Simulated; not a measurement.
# ZrF, r2SCAN: a self-consistent calculation at fixed positions

Program: an electronic-structure code (development build), plane waves with its own PAW datasets. The cell is a known structure type with other elements put in, at an estimated volume. It was generated, and needn't be a real material.

## Input

Lengths are in Å, energies in eV and positions fractional. Keys for the starting density, mixing and convergence are left out.

```yaml
crystal:
  lattice:
    - [0.0, 2.254978, 2.254978]
    - [2.254978, 0.0, 2.254978]
    - [2.254978, 2.254978, 0.0]
  atoms:
    - { symbol: Zr, position: [0.0, 0.0, 0.0] }
    - { symbol: F, position: [0.5, 0.5, 0.5] }
kpoints:
  mp_grid: { grid: [7, 7, 7], shift: [0.0, 0.0, 0.0] }
magnetization:
  spin_polarized: false
scf:
  occupations: { method: fermi_dirac, width: 0.0369 }
  lower_state_search: "off"
hamiltonian:
  pseudopotentials: { kind: paw }
  xc: r2scan
basis:
  ecutwfc: 500
```

## Result

- Free energy: -5004.1863 eV per cell, -2502.0932 eV per atom (its zero depends on the PAW datasets)
- Energy extrapolated to zero smearing: -5004.1842 eV per cell
- Valence electrons: 19
- k-points at the start of the run: 20
- Spin: not polarised

Electrons near each atom are the smooth valence density's integral over a sphere (radii in Å: Zr 1.40, F 0.96). The spheres may overlap, only waves up to 11 Å⁻¹ are summed, and the values aren't ionic charges.

| Atom | Electrons |
|---|---|
| Zr 1 | 10.46 |
| F 2 | 6.90 |

Long-wave Fourier components of the smooth valence density, as its integral over the cell times exp(-iG·r), in electrons:

| h k l | d, Å | Re | Im |
|---|---|---|---|
| 0 0 1 | 2.604 | 0.06 | 0.00 |
| 0 1 0 | 2.604 | 0.06 | 0.00 |
| 1 0 0 | 2.604 | 0.06 | 0.00 |
| 1 1 1 | 2.604 | 0.06 | 0.00 |
| 0 1 1 | 2.255 | 8.32 | 0.00 |
| 1 0 1 | 2.255 | 8.32 | 0.00 |
| 1 1 0 | 2.255 | 8.32 | 0.00 |
| 0 1 -1 | 1.595 | 4.81 | 0.00 |
| 1 0 -1 | 1.595 | 4.81 | 0.00 |
| 1 1 2 | 1.595 | 4.81 | 0.00 |
| 1 2 1 | 1.595 | 4.81 | 0.00 |
| 1 -1 0 | 1.595 | 4.81 | 0.00 |
| 2 1 1 | 1.595 | 4.81 | 0.00 |
| 0 1 2 | 1.360 | -1.42 | 0.00 |

This state isn't known to be the ground state.
